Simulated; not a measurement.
# Na4Rh2P4, a composed functional: a self-consistent calculation at fixed positions

Program: an electronic-structure code (development build), plane waves with its own PAW datasets. The cell is a known structure type with other elements put in, then strained and with its atoms displaced. It was generated, and needn't be a real material.

## Input

Lengths are in Å, energies in eV and positions fractional. Keys for the starting density, mixing and convergence are left out.

```yaml
crystal:
  lattice:
    - [5.838259, 0.008455, 0.030092]
    - [2.910156, -6.20378, 0.044408]
    - [-0.026414, 0.024285, -5.083258]
  atoms:
    - { symbol: Na, position: [0.812931, 0.41198, 0.750289] }
    - { symbol: Na, position: [0.213523, 0.531621, 0.228834] }
    - { symbol: Na, position: [0.397464, 0.174175, 0.788696] }
    - { symbol: Na, position: [0.567337, 0.828495, 0.239811] }
    - { symbol: Rh, position: [0.984818, 0.999675, 0.046146] }
    - { symbol: Rh, position: [0.002762, 0.994489, 0.4884] }
    - { symbol: P, position: [0.260133, 0.816602, 0.757232] }
    - { symbol: P, position: [0.722493, 0.202459, 0.263815] }
    - { symbol: P, position: [0.079136, 0.200322, 0.263398] }
    - { symbol: P, position: [0.888148, 0.788132, 0.794049] }
kpoints:
  mp_grid: { grid: [4, 3, 4], shift: [0.5, 0.5, 0.5] }
magnetization:
  spin_polarized: false
scf:
  occupations: { method: fermi_dirac, width: 0.1084 }
  lower_state_search: "off"
hamiltonian:
  pseudopotentials: { kind: paw }
  xc: { exchange: { rpbe: 0.28, b88: 0.72 }, correlation: pbesol }
basis:
  ecutwfc: 420
```

## Result

- Free energy: -21854.6212 eV per cell, -2185.4621 eV per atom (its zero depends on the PAW datasets)
- Energy extrapolated to zero smearing: -21854.5771 eV per cell
- Valence electrons: 90
- k-points at the start of the run: 24
- Spin: not polarised

Electrons near each atom are the smooth valence density's integral over a sphere (radii in Å: Na 1.40, Rh 1.40, P 1.39). The spheres may overlap, only waves up to 11 Å⁻¹ are summed, and the values aren't ionic charges.

| Atom | Electrons |
|---|---|
| Na 1 | 8.34 |
| Na 2 | 8.35 |
| Na 3 | 8.27 |
| Na 4 | 8.28 |
| Rh 5 | 17.96 |
| Rh 6 | 17.78 |
| P 7 | 5.55 |
| P 8 | 6.45 |
| P 9 | 6.16 |
| P 10 | 4.98 |

Long-wave Fourier components of the smooth valence density, as its integral over the cell times exp(-iG·r), in electrons:

| h k l | d, Å | Re | Im |
|---|---|---|---|
| 0 1 0 | 6.208 | 27.9 | -2.25 |
| 1 0 0 | 5.289 | 25.5 | -0.17 |
| 1 1 0 | 5.277 | 20.7 | 0.01 |
| 0 0 1 | 5.083 | 3.39 | -5.52 |
| 0 1 -1 | 3.951 | -7.67 | 3.78 |
| 0 1 1 | 3.914 | 7.09 | -3.83 |
| 1 1 -1 | 3.686 | -7.76 | 7.43 |
| 1 0 -1 | 3.675 | 2.22 | 2.27 |
| 1 0 1 | 3.655 | -5.71 | -2.59 |
| 1 1 1 | 3.637 | 2.05 | -1.32 |
| 1 -1 0 | 3.381 | 14.6 | 2.64 |
| 1 2 0 | 3.372 | 17.5 | -0.83 |
| 0 2 0 | 3.104 | 17.5 | 4.38 |
| 2 1 0 | 2.919 | 41.6 | 4.10 |

This state isn't known to be the ground state.
